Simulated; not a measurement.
# Ca2Nb4O8, a composed functional: a self-consistent calculation at fixed positions

Program: an electronic-structure code (development build), plane waves with its own PAW datasets. The cell is a known structure type with other elements put in, at an estimated volume. It was generated, and needn't be a real material.

## Input

Lengths are in Å, energies in eV and positions fractional. Keys for the starting density, mixing and convergence are left out.

```yaml
crystal:
  lattice:
    - [0.0, 4.5065589, 4.5065589]
    - [4.5065589, 0.0, 4.5065589]
    - [4.5065589, 4.5065589, 0.0]
  atoms:
    - { symbol: Ca, position: [0.0, 0.0, 0.0] }
    - { symbol: Ca, position: [0.25, 0.25, 0.25] }
    - { symbol: Nb, position: [0.625, 0.625, 0.625] }
    - { symbol: Nb, position: [0.125, 0.625, 0.625] }
    - { symbol: Nb, position: [0.625, 0.625, 0.125] }
    - { symbol: Nb, position: [0.625, 0.125, 0.625] }
    - { symbol: O, position: [0.39, 0.39, 0.39] }
    - { symbol: O, position: [0.42, 0.86, 0.86] }
    - { symbol: O, position: [0.39, 0.39, 0.83] }
    - { symbol: O, position: [0.86, 0.42, 0.86] }
    - { symbol: O, position: [0.83, 0.39, 0.39] }
    - { symbol: O, position: [0.86, 0.86, 0.86] }
    - { symbol: O, position: [0.39, 0.83, 0.39] }
    - { symbol: O, position: [0.86, 0.86, 0.42] }
kpoints:
  mp_grid: { grid: [4, 4, 4], shift: [0.0, 0.0, 0.0] }
magnetization:
  spin_polarized: false
scf:
  occupations: { method: fermi_dirac }
  lower_state_search: "off"
hamiltonian:
  pseudopotentials: { kind: paw }
  xc: { exchange: { pbe: 0.57, rpbe: 0.43 }, correlation: lda }
basis:
  ecutwfc: 420
```

## Result

- Free energy: -26704.1774 eV per cell, -1907.4412 eV per atom (its zero depends on the PAW datasets)
- Energy extrapolated to zero smearing: -26703.9928 eV per cell
- Valence electrons: 120
- k-points at the start of the run: 8
- Spin: not polarised

Electrons near each atom are the smooth valence density's integral over a sphere (radii in Å: Ca 1.40, Nb 1.40, O 0.95). The spheres may overlap, only waves up to 11 Å⁻¹ are summed, and the values aren't ionic charges.

| Atom | Electrons |
|---|---|
| Ca 1 | 8.82 |
| Ca 2 | 8.82 |
| Nb 3 | 11.65 |
| Nb 4 | 11.65 |
| Nb 5 | 11.65 |
| Nb 6 | 11.65 |
| O 7 | 5.82 |
| O 8 | 5.82 |
| O 9 | 5.82 |
| O 10 | 5.82 |
| O 11 | 5.82 |
| O 12 | 5.82 |
| O 13 | 5.82 |
| O 14 | 5.82 |

Long-wave Fourier components of the smooth valence density, as its integral over the cell times exp(-iG·r), in electrons:

| h k l | d, Å | Re | Im |
|---|---|---|---|
| 0 0 1 | 5.204 | -10.8 | 10.8 |
| 0 1 0 | 5.204 | -10.8 | 10.8 |
| 1 0 0 | 5.204 | -10.8 | 10.8 |
| 1 1 1 | 5.204 | -10.8 | -10.8 |
| 0 1 -1 | 3.187 | 13.1 | 0.00 |
| 1 0 -1 | 3.187 | 13.1 | 0.00 |
| 1 1 2 | 3.187 | 13.1 | 0.00 |
| 1 2 1 | 3.187 | 13.1 | 0.00 |
| 1 -1 0 | 3.187 | 13.1 | 0.00 |
| 2 1 1 | 3.187 | 13.1 | 0.00 |
| 0 1 2 | 2.718 | 12.8 | 12.8 |
| 0 2 1 | 2.718 | 12.8 | 12.8 |
| 1 0 2 | 2.718 | 12.8 | 12.8 |
| 1 1 -1 | 2.718 | 12.8 | -12.8 |

This state isn't known to be the ground state.
